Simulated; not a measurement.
# Os4B8, PBE: a self-consistent calculation at fixed positions

Program: an electronic-structure code (development build), plane waves with its own PAW datasets. The cell is strained, with displaced atoms. It was generated, and needn't be a real material.

## Input

Lengths are in Å, energies in eV and positions fractional. Keys for the starting density, mixing and convergence are left out.

```yaml
crystal:
  lattice:
    - [4.803339, 2.957419, -0.018588]
    - [-4.669176, 2.738609, -0.028587]
    - [0.004351, -0.033476, 4.134096]
  atoms:
    - { symbol: Os, position: [0.002984, 0.022449, 0.179925] }
    - { symbol: Os, position: [0.521345, 0.519139, 0.136543] }
    - { symbol: Os, position: [0.498306, 0.971035, 0.848387] }
    - { symbol: Os, position: [0.980333, 0.481132, 0.853389] }
    - { symbol: B, position: [0.895503, 0.076336, 0.633314] }
    - { symbol: B, position: [0.418151, 0.610063, 0.644049] }
    - { symbol: B, position: [0.607468, 0.398166, 0.629472] }
    - { symbol: B, position: [0.094426, 0.893476, 0.626775] }
    - { symbol: B, position: [0.392327, 0.083832, 0.382989] }
    - { symbol: B, position: [0.880817, 0.588008, 0.353169] }
    - { symbol: B, position: [0.104456, 0.403389, 0.365751] }
    - { symbol: B, position: [0.591363, 0.874753, 0.367671] }
kpoints:
  mp_grid: { grid: [4, 4, 4], shift: [0.5, 0.5, 0.5] }
magnetization:
  spin_polarized: false
scf:
  occupations: { method: fermi_dirac }
  lower_state_search: "off"
hamiltonian:
  pseudopotentials: { kind: paw }
  xc: pbe
basis:
  ecutwfc: 420
```

## Result

- Free energy: -46786.4088 eV per cell, -3898.8674 eV per atom (its zero depends on the PAW datasets)
- Energy extrapolated to zero smearing: -46786.3647 eV per cell
- Valence electrons: 88
- k-points at the start of the run: 32
- Spin: not polarised

Electrons near each atom are the smooth valence density's integral over a sphere (radii in Å: Os 1.40, B 1.15). The spheres may overlap, only waves up to 11 Å⁻¹ are summed, and the values aren't ionic charges.

| Atom | Electrons |
|---|---|
| Os 1 | 15.52 |
| Os 2 | 15.44 |
| Os 3 | 15.43 |
| Os 4 | 15.30 |
| B 5 | 3.45 |
| B 6 | 3.53 |
| B 7 | 3.36 |
| B 8 | 3.34 |
| B 9 | 3.24 |
| B 10 | 3.39 |
| B 11 | 3.32 |
| B 12 | 3.59 |

Long-wave Fourier components of the smooth valence density, as the integral over the cell of the density times exp(-iG·r), in electrons:

| h k l | d, Å | Re | Im |
|---|---|---|---|
| 1 0 0 | 4.981 | -0.24 | 3.32 |
| 0 1 0 | 4.780 | -0.14 | 1.32 |
| 1 -1 0 | 4.732 | 0.51 | 3.36 |
| 0 0 1 | 4.134 | 15.7 | -0.54 |
| 1 0 -1 | 3.201 | -1.64 | 3.27 |
| 1 0 1 | 3.161 | -1.83 | -0.55 |
| 0 1 -1 | 3.150 | -1.93 | 1.26 |
| 1 -1 1 | 3.117 | -1.44 | -26.6 |
| 1 -1 -1 | 3.109 | -0.83 | 29.5 |
| 0 1 1 | 3.103 | -3.57 | -0.66 |
| 1 1 0 | 2.845 | 0.07 | -7.96 |
| 2 -1 0 | 2.816 | 0.27 | -0.36 |
| 1 -2 0 | 2.706 | 0.72 | 3.07 |
| 2 0 0 | 2.490 | 30.8 | -0.27 |

This state isn't known to be the ground state.
